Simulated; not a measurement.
# Au4K2, a composed functional: a self-consistent calculation at fixed positions

Program: an electronic-structure code (development build), plane waves with its own PAW datasets. The cell is a known structure type with other elements put in, at an estimated volume, with no exact symmetry. It was generated, and needn't be a real material.

## Input

Lengths are in Å, energies in eV and positions fractional. Keys for the starting density, mixing and convergence are left out.

```yaml
crystal:
  lattice:
    - [0.02176318, 4.76142685, 0.00423232]
    - [3.73572758, -2.36003592, 4.03826611]
    - [3.77584601, 2.39419831, -4.05521868]
  atoms:
    - { symbol: Au, position: [0.267753, 0.303893, 0.075122] }
    - { symbol: Au, position: [0.364972, 0.852522, 0.690916] }
    - { symbol: Au, position: [0.676351, 0.067521, 0.243923] }
    - { symbol: Au, position: [0.638232, 0.728033, 0.962784] }
    - { symbol: K, position: [0.912142, 0.694406, 0.336111] }
    - { symbol: K, position: [0.012936, 0.311166, 0.696429] }
kpoints:
  mp_grid: { grid: [5, 4, 3], shift: [0.5, 0.0, 0.0] }
magnetization:
  spin_polarized: false
scf:
  occupations: { method: gaussian, width: 0.2965 }
  lower_state_search: "off"
hamiltonian:
  pseudopotentials: { kind: paw }
  xc: { exchange: { rpw86: 0.4, rpbe: 0.6 }, correlation: lda }
basis:
  ecutwfc: 420
```

## Result

- Free energy: -56267.0933 eV per cell, -9377.8489 eV per atom (its zero depends on the PAW datasets)
- Energy extrapolated to zero smearing: -56267.0676 eV per cell
- Valence electrons: 94
- k-points at the start of the run: 31
- Spin: not polarised

Electrons near each atom are the smooth valence density's integral over a sphere (radii in Å: Au 1.40, K 1.40). The spheres may overlap, only waves up to 11 Å⁻¹ are summed, and the values aren't ionic charges.

| Atom | Electrons |
|---|---|
| Au 1 | 18.01 |
| Au 2 | 17.86 |
| Au 3 | 18.13 |
| Au 4 | 18.13 |
| K 5 | 7.95 |
| K 6 | 7.92 |

Long-wave Fourier components of the smooth valence density, as its integral over the cell times exp(-iG·r), in electrons:

| h k l | d, Å | Re | Im |
|---|---|---|---|
| 0 0 1 | 5.519 | 19.0 | -4.10 |
| 0 1 0 | 5.495 | 11.8 | 7.23 |
| 1 0 0 | 4.108 | -15.5 | 1.51 |
| 1 -1 1 | 4.101 | 26.2 | 2.84 |
| 0 1 -1 | 4.049 | 8.67 | -0.12 |
| 1 0 1 | 4.038 | 5.16 | -1.77 |
| 1 -1 0 | 4.005 | 0.04 | 21.0 |
| 0 1 1 | 3.756 | -21.9 | -7.21 |
| 1 -1 2 | 2.860 | 40.1 | 3.20 |
| 1 1 0 | 2.858 | -21.7 | -4.57 |
| 1 0 -1 | 2.853 | -22.7 | 2.69 |
| 1 -2 1 | 2.842 | 8.74 | 5.37 |
| 1 0 2 | 2.784 | -22.2 | 0.20 |
| 1 1 1 | 2.780 | 17.4 | 6.97 |

This state isn't known to be the ground state.
